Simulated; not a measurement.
# Rb2F6Sn, PBE: a self-consistent calculation at fixed positions

Program: an electronic-structure code (development build), plane waves with its own PAW datasets. The cell is a known structure type with other elements put in, then strained and with its atoms displaced. It was generated, and needn't be a real material.

## Input

Lengths are in Å, energies in eV and positions fractional. Keys for the starting density, mixing and convergence are left out.

```yaml
crystal:
  lattice:
    - [5.807781, -0.034539, 0.012547]
    - [-2.933803, 5.004337, -0.035456]
    - [0.010326, -0.027734, 4.878209]
  atoms:
    - { symbol: Rb, position: [0.331382, 0.66887, 0.695107] }
    - { symbol: Rb, position: [0.663285, 0.332962, 0.311128] }
    - { symbol: F, position: [0.146612, 0.852691, 0.213053] }
    - { symbol: F, position: [0.144328, 0.298484, 0.204049] }
    - { symbol: F, position: [0.706698, 0.856743, 0.20933] }
    - { symbol: F, position: [0.846986, 0.145156, 0.79421] }
    - { symbol: F, position: [0.286878, 0.145274, 0.791187] }
    - { symbol: F, position: [0.849104, 0.711747, 0.79163] }
    - { symbol: Sn, position: [0.010223, 0.002242, 0.987326] }
kpoints:
  mp_grid: { grid: [4, 4, 4], shift: [0.0, 0.5, 0.5] }
magnetization:
  spin_polarized: false
scf:
  occupations: { method: fermi_dirac }
  lower_state_search: "off"
hamiltonian:
  pseudopotentials: { kind: paw }
  xc: pbe
basis:
  ecutwfc: 420
```

## Result

- Free energy: -17412.5198 eV per cell, -1934.7244 eV per atom (its zero depends on the PAW datasets)
- Energy extrapolated to zero smearing: -17412.5198 eV per cell
- Valence electrons: 74
- k-points at the start of the run: 32
- Spin: not polarised

Electrons near each atom are the smooth valence density's integral over a sphere (radii in Å: Rb 1.40, F 0.96, Sn 1.40). The spheres may overlap, only waves up to 11 Å⁻¹ are summed, and the values aren't ionic charges.

| Atom | Electrons |
|---|---|
| Rb 1 | 7.46 |
| Rb 2 | 7.46 |
| F 3 | 6.83 |
| F 4 | 6.84 |
| F 5 | 6.81 |
| F 6 | 6.84 |
| F 7 | 6.94 |
| F 8 | 6.90 |
| Sn 9 | 15.42 |

Long-wave Fourier components of the smooth valence density, as its integral over the cell times exp(-iG·r), in electrons:

| h k l | d, Å | Re | Im |
|---|---|---|---|
| 1 -1 0 | 5.045 | 16.5 | -0.05 |
| 1 0 0 | 4.993 | 16.5 | -0.51 |
| 0 1 0 | 4.987 | 16.9 | 0.02 |
| 0 0 1 | 4.878 | 16.2 | 0.84 |
| 1 -1 1 | 3.523 | 12.8 | 1.35 |
| 0 1 -1 | 3.507 | 14.4 | -1.33 |
| 1 0 -1 | 3.493 | 12.9 | -1.24 |
| 1 -1 -1 | 3.490 | 14.4 | -0.82 |
| 1 0 1 | 3.485 | 14.3 | 0.09 |
| 0 1 1 | 3.467 | 12.6 | 0.70 |
| 2 -1 0 | 2.904 | 6.41 | -0.59 |
| 1 -2 0 | 2.900 | 6.50 | -0.62 |
| 1 1 0 | 2.870 | 6.48 | -0.25 |
| 2 -2 0 | 2.522 | -9.67 | -1.49 |

This state isn't known to be the ground state.
